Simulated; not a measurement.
# Gd3NPb, a composed functional: a self-consistent calculation at fixed positions

Program: an electronic-structure code (development build), plane waves with its own PAW datasets. The cell is a known structure type with other elements put in, then strained and with its atoms displaced. It was generated, and needn't be a real material.

## Input

Lengths are in Å, energies in eV and positions fractional. Keys for the starting density, mixing and convergence are left out.

```yaml
crystal:
  lattice:
    - [5.189606, -0.062296, 0.029927]
    - [-0.062296, 5.021451, -0.092]
    - [0.029927, -0.092, 4.922057]
  atoms:
    - { symbol: Gd, position: [0.508326, 0.492984, 0.040039] }
    - { symbol: Gd, position: [0.981766, 0.493241, 0.494973] }
    - { symbol: Gd, position: [0.493199, 0.006531, 0.485114] }
    - { symbol: "N", position: [0.499405, 0.522792, 0.469085] }
    - { symbol: Pb, position: [0.989447, 0.994809, 0.98879] }
kpoints:
  mp_grid: { grid: [4, 4, 4], shift: [0.5, 0.5, 0.0] }
magnetization:
  spin_polarized: false
scf:
  occupations: { method: fermi_dirac }
  lower_state_search: "off"
hamiltonian:
  pseudopotentials: { kind: paw }
  xc:
    exchange: { pbe: { weight: 1.0, kappa: 0.674, mu: 0.2374 } }
    correlation: pbe
basis:
  ecutwfc: 420
```

## Result

- Free energy: -40343.5932 eV per cell, -8068.7186 eV per atom (its zero depends on the PAW datasets)
- Energy extrapolated to zero smearing: -40342.3753 eV per cell
- Valence electrons: 73
- k-points at the start of the run: 32
- Spin: not polarised

Electrons near each atom are the smooth valence density's integral over a sphere (radii in Å: Gd 1.40, N 1.02, Pb 1.40). The spheres may overlap, only waves up to 11 Å⁻¹ are summed, and the values aren't ionic charges.

| Atom | Electrons |
|---|---|
| Gd 1 | 16.03 |
| Gd 2 | 15.84 |
| Gd 3 | 15.87 |
| N 4 | 4.81 |
| Pb 5 | 12.11 |

Long-wave Fourier components of the smooth valence density, as its integral over the cell times exp(-iG·r), in electrons:

| h k l | d, Å | Re | Im |
|---|---|---|---|
| 1 0 0 | 5.188 | -8.00 | 2.55 |
| 0 1 0 | 5.018 | -7.80 | -0.83 |
| 0 0 1 | 4.919 | -8.12 | -5.48 |
| 1 -1 0 | 3.651 | 0.86 | -2.19 |
| 1 0 1 | 3.590 | 1.25 | 5.50 |
| 0 1 -1 | 3.579 | 1.22 | -3.44 |
| 1 1 0 | 3.564 | 0.91 | -1.69 |
| 1 0 -1 | 3.550 | 0.99 | -4.79 |
| 0 1 1 | 3.450 | 0.90 | 3.78 |
| 1 -1 1 | 2.982 | 34.7 | -1.05 |
| 1 1 -1 | 2.912 | 34.4 | 4.16 |
| 1 -1 -1 | 2.884 | 34.2 | 1.79 |
| 1 1 1 | 2.861 | 33.4 | 1.26 |
| 2 0 0 | 2.594 | 36.7 | 2.75 |

This state isn't known to be the ground state.
